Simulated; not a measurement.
# BaTe2, a composed functional: a self-consistent calculation at fixed positions

Program: an electronic-structure code (development build), plane waves with its own PAW datasets. The cell is a known structure type with other elements put in, then strained and with its atoms displaced. It was generated, and needn't be a real material.

## Input

Lengths are in Å, energies in eV and positions fractional. Keys for the starting density, mixing and convergence are left out.

```yaml
crystal:
  lattice:
    - [0.142966, 3.802688, 3.703763]
    - [3.883695, 0.086234, 3.760495]
    - [3.82668, 3.802405, 0.143249]
  atoms:
    - { symbol: Ba, position: [0.98986, 0.992143, 0.959752] }
    - { symbol: Te, position: [0.247566, 0.259905, 0.232265] }
    - { symbol: Te, position: [0.793155, 0.809697, 0.737243] }
kpoints:
  mp_grid: { grid: [4, 4, 4], shift: [0.5, 0.5, 0.0] }
magnetization:
  spin_polarized: false
scf:
  occupations: { method: fermi_dirac, width: 0.0189 }
  lower_state_search: "off"
hamiltonian:
  pseudopotentials: { kind: paw }
  xc:
    exchange: { pbe: { weight: 1.0, kappa: 1.265, mu: 0.2264 } }
    correlation: pbesol
basis:
  ecutwfc: 420
```

## Result

- Free energy: -19980.6273 eV per cell, -6660.2091 eV per atom (its zero depends on the PAW datasets)
- Energy extrapolated to zero smearing: -19980.6235 eV per cell
- Valence electrons: 42
- k-points at the start of the run: 32
- Spin: not polarised

Electrons near each atom are the smooth valence density's integral over a sphere (radii in Å: Ba 1.40, Te 1.40). The spheres may overlap, only waves up to 11 Å⁻¹ are summed, and the values aren't ionic charges.

| Atom | Electrons |
|---|---|
| Ba 1 | 7.61 |
| Te 2 | 14.15 |
| Te 3 | 14.21 |

Long-wave Fourier components of the smooth valence density, as its integral over the cell times exp(-iG·r), in electrons:

| h k l | d, Å | Re | Im |
|---|---|---|---|
| 1 1 1 | 4.454 | -1.89 | 4.04 |
| 0 1 0 | 4.321 | 9.36 | -0.50 |
| 1 0 0 | 4.233 | 8.94 | -0.06 |
| 0 0 1 | 4.230 | 5.74 | 1.45 |
| 0 1 1 | 3.779 | -17.2 | 4.19 |
| 1 0 1 | 3.758 | -17.4 | 2.25 |
| 1 1 0 | 3.656 | -15.1 | 7.69 |
| 1 2 1 | 2.700 | 16.1 | -5.76 |
| 1 1 2 | 2.694 | 18.0 | -0.91 |
| 2 1 1 | 2.650 | 16.3 | -4.44 |
| 1 -1 0 | 2.636 | 19.2 | 1.54 |
| 0 1 -1 | 2.592 | 17.9 | -5.52 |
| 1 0 -1 | 2.560 | 18.0 | -4.01 |
| 1 2 2 | 2.325 | 7.67 | -1.48 |

This state isn't known to be the ground state.
